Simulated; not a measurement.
# Ca3Cd2As4, a composed functional: a self-consistent calculation at fixed positions

Program: an electronic-structure code (development build), plane waves with its own PAW datasets. The cell is a crystal's, with a point defect. It was generated, and needn't be a real material.

## Input

Lengths are in Å, energies in eV and positions fractional. Keys for the starting density, mixing and convergence are left out.

```yaml
crystal:
  lattice:
    - [4.384737, 0.047793, 0.063002]
    - [2.100984, -8.38047, 0.005044]
    - [-0.104243, -0.022894, -7.169603]
  atoms:
    - { symbol: Ca, position: [0.300408, 0.41562, 0.429633] }
    - { symbol: Ca, position: [0.473571, 0.059061, 0.778814] }
    - { symbol: Ca, position: [0.513888, 0.930491, 0.262781] }
    - { symbol: Cd, position: [0.091115, 0.811741, 0.606114] }
    - { symbol: Cd, position: [0.889542, 0.192723, 0.099513] }
    - { symbol: As, position: [0.042462, 0.863556, 0.986131] }
    - { symbol: As, position: [0.964434, 0.121727, 0.501347] }
    - { symbol: As, position: [0.320856, 0.34994, 0.007582] }
    - { symbol: As, position: [0.684191, 0.642854, 0.509915] }
kpoints:
  mp_grid: { grid: [4, 2, 3], shift: [0.0, 0.5, 0.5] }
magnetization:
  spin_polarized: false
scf:
  occupations: { method: fermi_dirac }
  lower_state_search: "off"
hamiltonian:
  pseudopotentials: { kind: paw }
  xc: { exchange: b88, correlation: pbe }
basis:
  ecutwfc: 420
```

## Result

- Free energy: -41483.7839 eV per cell, -4609.3093 eV per atom (its zero depends on the PAW datasets)
- Energy extrapolated to zero smearing: -41483.6813 eV per cell
- Valence electrons: 130
- k-points at the start of the run: 12
- Spin: not polarised

Electrons near each atom are the smooth valence density's integral over a sphere (radii in Å: Ca 1.40, Cd 1.40, As 1.40). The spheres may overlap, only waves up to 11 Å⁻¹ are summed, and the values aren't ionic charges.

| Atom | Electrons |
|---|---|
| Ca 1 | 8.35 |
| Ca 2 | 8.48 |
| Ca 3 | 8.43 |
| Cd 4 | 18.81 |
| Cd 5 | 18.81 |
| As 6 | 13.94 |
| As 7 | 14.03 |
| As 8 | 13.93 |
| As 9 | 14.02 |

Long-wave Fourier components of the smooth valence density, as its integral over the cell times exp(-iG·r), in electrons:

| h k l | d, Å | Re | Im |
|---|---|---|---|
| 0 1 0 | 8.403 | 24.9 | -3.66 |
| 0 0 1 | 7.167 | -6.48 | -1.67 |
| 0 1 1 | 5.469 | -10.7 | -20.8 |
| 0 1 -1 | 5.437 | 23.2 | -29.1 |
| 1 0 0 | 4.263 | 23.1 | -5.93 |
| 1 1 0 | 4.218 | 21.1 | 7.42 |
| 0 2 0 | 4.201 | -18.0 | 6.84 |
| 1 0 -1 | 3.713 | -8.73 | -9.66 |
| 1 1 -1 | 3.678 | 10.9 | 12.8 |
| 0 2 1 | 3.634 | -6.44 | 20.7 |
| 1 0 1 | 3.618 | 8.73 | -3.43 |
| 0 2 -1 | 3.615 | -5.70 | 22.4 |
| 1 1 1 | 3.595 | -8.78 | 15.1 |
| 0 0 2 | 3.584 | 44.5 | -21.1 |

This state isn't known to be the ground state.
